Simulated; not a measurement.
# Hg6Si2O7, PBE: a self-consistent calculation at fixed positions

Program: an electronic-structure code (development build), plane waves with its own PAW datasets. The cell is strained, with displaced atoms. It was generated, and needn't be a real material.

## Input

Lengths are in Å, energies in eV and positions fractional. Keys for the starting density, mixing and convergence are left out.

```yaml
crystal:
  lattice:
    - [5.758495, 3.656165, 0.045813]
    - [5.91849, -3.901117, 0.267704]
    - [2.054918, 0.114614, -5.288021]
  atoms:
    - { symbol: Hg, position: [0.083698, 0.123235, 0.932351] }
    - { symbol: Hg, position: [0.889249, 0.878509, 0.043363] }
    - { symbol: Hg, position: [0.373475, 0.872644, 0.434239] }
    - { symbol: Hg, position: [0.112886, 0.651843, 0.565282] }
    - { symbol: Hg, position: [0.599695, 0.141763, 0.609587] }
    - { symbol: Hg, position: [0.854644, 0.357092, 0.436351] }
    - { symbol: Si, position: [0.633765, 0.640085, 0.922306] }
    - { symbol: Si, position: [0.35125, 0.348653, 0.107735] }
    - { symbol: O, position: [0.278402, 0.307781, 0.903251] }
    - { symbol: O, position: [0.662071, 0.708665, 0.104079] }
    - { symbol: O, position: [0.465913, 0.126283, 0.294081] }
    - { symbol: O, position: [0.843602, 0.535775, 0.697456] }
    - { symbol: O, position: [0.504046, 0.879789, 0.729275] }
    - { symbol: O, position: [0.150908, 0.494388, 0.26334] }
    - { symbol: O, position: [0.477214, 0.500642, 0.983891] }
kpoints:
  mp_grid: { grid: [3, 3, 4], shift: [0.5, 0.5, 0.0] }
magnetization:
  spin_polarized: false
scf:
  occupations: { method: fermi_dirac }
  lower_state_search: "off"
hamiltonian:
  pseudopotentials: { kind: paw }
  xc: pbe
basis:
  ecutwfc: 420
```

## Result

- Free energy: -88119.8962 eV per cell, -5874.6597 eV per atom (its zero depends on the PAW datasets)
- Energy extrapolated to zero smearing: -88119.8947 eV per cell
- Valence electrons: 170
- k-points at the start of the run: 19
- Spin: not polarised

Electrons near each atom are the smooth valence density's integral over a sphere (radii in Å: Hg 1.40, Si 1.40, O 0.95). The spheres may overlap, only waves up to 11 Å⁻¹ are summed, and the values aren't ionic charges.

| Atom | Electrons |
|---|---|
| Hg 1 | 18.62 |
| Hg 2 | 18.60 |
| Hg 3 | 18.76 |
| Hg 4 | 18.65 |
| Hg 5 | 18.69 |
| Hg 6 | 18.61 |
| Si 7 | 8.14 |
| Si 8 | 8.53 |
| O 9 | 5.88 |
| O 10 | 6.06 |
| O 11 | 5.80 |
| O 12 | 5.82 |
| O 13 | 5.74 |
| O 14 | 5.90 |
| O 15 | 6.03 |

Long-wave Fourier components of the smooth valence density, as the integral over the cell of the density times exp(-iG·r), in electrons:

| h k l | d, Å | Re | Im |
|---|---|---|---|
| 0 1 0 | 6.399 | 12.0 | 0.41 |
| 1 0 0 | 6.051 | 8.43 | -0.07 |
| 1 1 0 | 5.491 | -8.48 | 0.41 |
| 0 0 1 | 5.335 | -13.9 | 6.39 |
| 1 1 1 | 4.705 | -4.22 | 3.55 |
| 1 0 1 | 4.564 | 13.8 | 1.32 |
| 0 1 1 | 4.434 | 17.0 | 3.09 |
| 0 1 -1 | 3.828 | 5.70 | -3.95 |
| 1 -1 0 | 3.771 | -21.8 | -2.88 |
| 1 0 -1 | 3.606 | 14.3 | 1.34 |
| 1 2 0 | 3.374 | -7.12 | -3.41 |
| 1 2 1 | 3.312 | -3.26 | 3.18 |
| 1 1 -1 | 3.307 | 7.07 | 2.94 |
| 2 1 1 | 3.260 | 0.59 | -5.91 |

This state isn't known to be the ground state.
